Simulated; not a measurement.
# FeO3La, RPBE: a self-consistent calculation at fixed positions

Program: an electronic-structure code (development build), plane waves with its own PAW datasets. The cell is strained, with displaced atoms. It was generated, and needn't be a real material.

## Input

Lengths are in Å, energies in eV and positions fractional. Keys for the starting density, mixing and convergence are left out.

```yaml
crystal:
  lattice:
    - [3.974409, 0.121019, 0.032376]
    - [0.121019, 3.882444, 0.086241]
    - [0.032376, 0.086241, 4.007138]
  atoms:
    - { symbol: Fe, position: [0.511979, 0.504619, 0.471822] }
    - { symbol: O, position: [0.500753, 0.544383, 0.986933] }
    - { symbol: O, position: [0.998208, 0.476574, 0.451128] }
    - { symbol: O, position: [0.432212, 0.966079, 0.46389] }
    - { symbol: La, position: [0.987091, 0.003704, 0.035541] }
kpoints:
  mp_grid: { grid: [5, 5, 5], shift: [0.5, 0.0, 0.5] }
magnetization:
  spin_polarized: false
scf:
  occupations: { method: fermi_dirac, width: 0.012 }
  lower_state_search: "off"
hamiltonian:
  pseudopotentials: { kind: paw }
  xc: rpbe
basis:
  ecutwfc: 420
```

## Result

- Free energy: -12455.4678 eV per cell, -2491.0936 eV per atom (its zero depends on the PAW datasets)
- Energy extrapolated to zero smearing: -12455.4658 eV per cell
- Valence electrons: 45
- k-points at the start of the run: 63
- Spin: not polarised

Electrons near each atom are the smooth valence density's integral over a sphere (radii in Å: Fe 1.40, O 0.95, La 1.40). The spheres may overlap, only waves up to 11 Å⁻¹ are summed, and the values aren't ionic charges.

| Atom | Electrons |
|---|---|
| Fe 1 | 16.52 |
| O 2 | 5.65 |
| O 3 | 5.67 |
| O 4 | 5.69 |
| La 5 | 8.14 |

Long-wave Fourier components of the smooth valence density, as the integral over the cell of the density times exp(-iG·r), in electrons:

| h k l | d, Å | Re | Im |
|---|---|---|---|
| 0 0 1 | 4.004 | -11.7 | -5.93 |
| 1 0 0 | 3.968 | -11.7 | -0.60 |
| 0 1 0 | 3.874 | -12.0 | 1.98 |
| 1 1 0 | 2.861 | 11.0 | -5.51 |
| 0 1 1 | 2.846 | 10.1 | 1.64 |
| 1 0 1 | 2.839 | 9.51 | 1.52 |
| 1 0 -1 | 2.799 | 9.71 | 0.84 |
| 0 1 -1 | 2.726 | 9.78 | -0.62 |
| 1 -1 0 | 2.691 | 9.65 | 0.64 |
| 1 1 1 | 2.375 | 2.11 | 2.68 |
| 1 1 -1 | 2.283 | 3.20 | 2.90 |
| 1 -1 -1 | 2.255 | 3.05 | 1.89 |
| 1 -1 1 | 2.213 | 2.60 | 1.83 |
| 0 0 2 | 2.002 | 17.3 | 5.84 |

This state isn't known to be the ground state. Spin polarisation was switched off, and a magnetic state may lie much lower.
